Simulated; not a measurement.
# Er2Cl6, PBE: a self-consistent calculation at fixed positions

Program: an electronic-structure code (development build), plane waves with its own PAW datasets. The cell is strained, with displaced atoms. It was generated, and needn't be a real material.

## Input

Lengths are in Å, energies in eV and positions fractional. Keys for the starting density, mixing and convergence are left out.

```yaml
crystal:
  lattice:
    - [3.62721, 5.726424, 0.223283]
    - [3.3832, -5.585074, -0.106379]
    - [2.215843, -0.119008, -6.012786]
  atoms:
    - { symbol: Er, position: [0.193305, 0.850151, 0.985096] }
    - { symbol: Er, position: [0.818525, 0.172422, 0.999091] }
    - { symbol: Cl, position: [0.232335, 0.249782, 0.764861] }
    - { symbol: Cl, position: [0.74812, 0.762677, 0.258333] }
    - { symbol: Cl, position: [0.428703, 0.054505, 0.245068] }
    - { symbol: Cl, position: [0.93219, 0.557776, 0.748389] }
    - { symbol: Cl, position: [0.574831, 0.937382, 0.765192] }
    - { symbol: Cl, position: [0.080483, 0.42403, 0.233245] }
kpoints:
  mp_grid: { grid: [3, 3, 3], shift: [0.0, 0.0, 0.0] }
magnetization:
  spin_polarized: false
scf:
  occupations: { method: fermi_dirac }
  lower_state_search: "off"
hamiltonian:
  pseudopotentials: { kind: paw }
  xc: pbe
basis:
  ecutwfc: 420
```

## Result

- Free energy: -30664.4521 eV per cell, -3833.0565 eV per atom (its zero depends on the PAW datasets)
- Energy extrapolated to zero smearing: -30663.8235 eV per cell
- Valence electrons: 86
- k-points at the start of the run: 14
- Spin: not polarised

Electrons near each atom are the smooth valence density's integral over a sphere (radii in Å: Er 1.40, Cl 1.28). The spheres may overlap, only waves up to 11 Å⁻¹ are summed, and the values aren't ionic charges.

| Atom | Electrons |
|---|---|
| Er 1 | 19.92 |
| Er 2 | 20.02 |
| Cl 3 | 6.22 |
| Cl 4 | 6.17 |
| Cl 5 | 6.24 |
| Cl 6 | 6.27 |
| Cl 7 | 6.26 |
| Cl 8 | 6.22 |

Long-wave Fourier components of the smooth valence density, as its integral over the cell times exp(-iG·r), in electrons:

| h k l | d, Å | Re | Im |
|---|---|---|---|
| 0 0 1 | 6.042 | 39.9 | 1.84 |
| 1 0 0 | 5.855 | 15.1 | -0.79 |
| 1 -1 0 | 5.646 | -25.4 | 1.48 |
| 0 1 0 | 5.565 | 20.5 | -1.79 |
| 0 1 1 | 4.912 | 20.5 | -2.16 |
| 1 0 1 | 4.904 | 16.3 | 0.22 |
| 1 -1 -1 | 4.244 | -22.0 | 1.64 |
| 1 -1 1 | 4.015 | -18.4 | -1.28 |
| 1 0 -1 | 3.738 | 10.0 | -2.56 |
| 0 1 -1 | 3.582 | 16.0 | -2.26 |
| 1 1 1 | 3.416 | 30.1 | -1.85 |
| 2 -1 0 | 3.356 | -29.1 | 0.33 |
| 1 1 0 | 3.305 | 6.14 | -3.74 |
| 1 -2 0 | 3.192 | -30.2 | -3.22 |

This state isn't known to be the ground state.
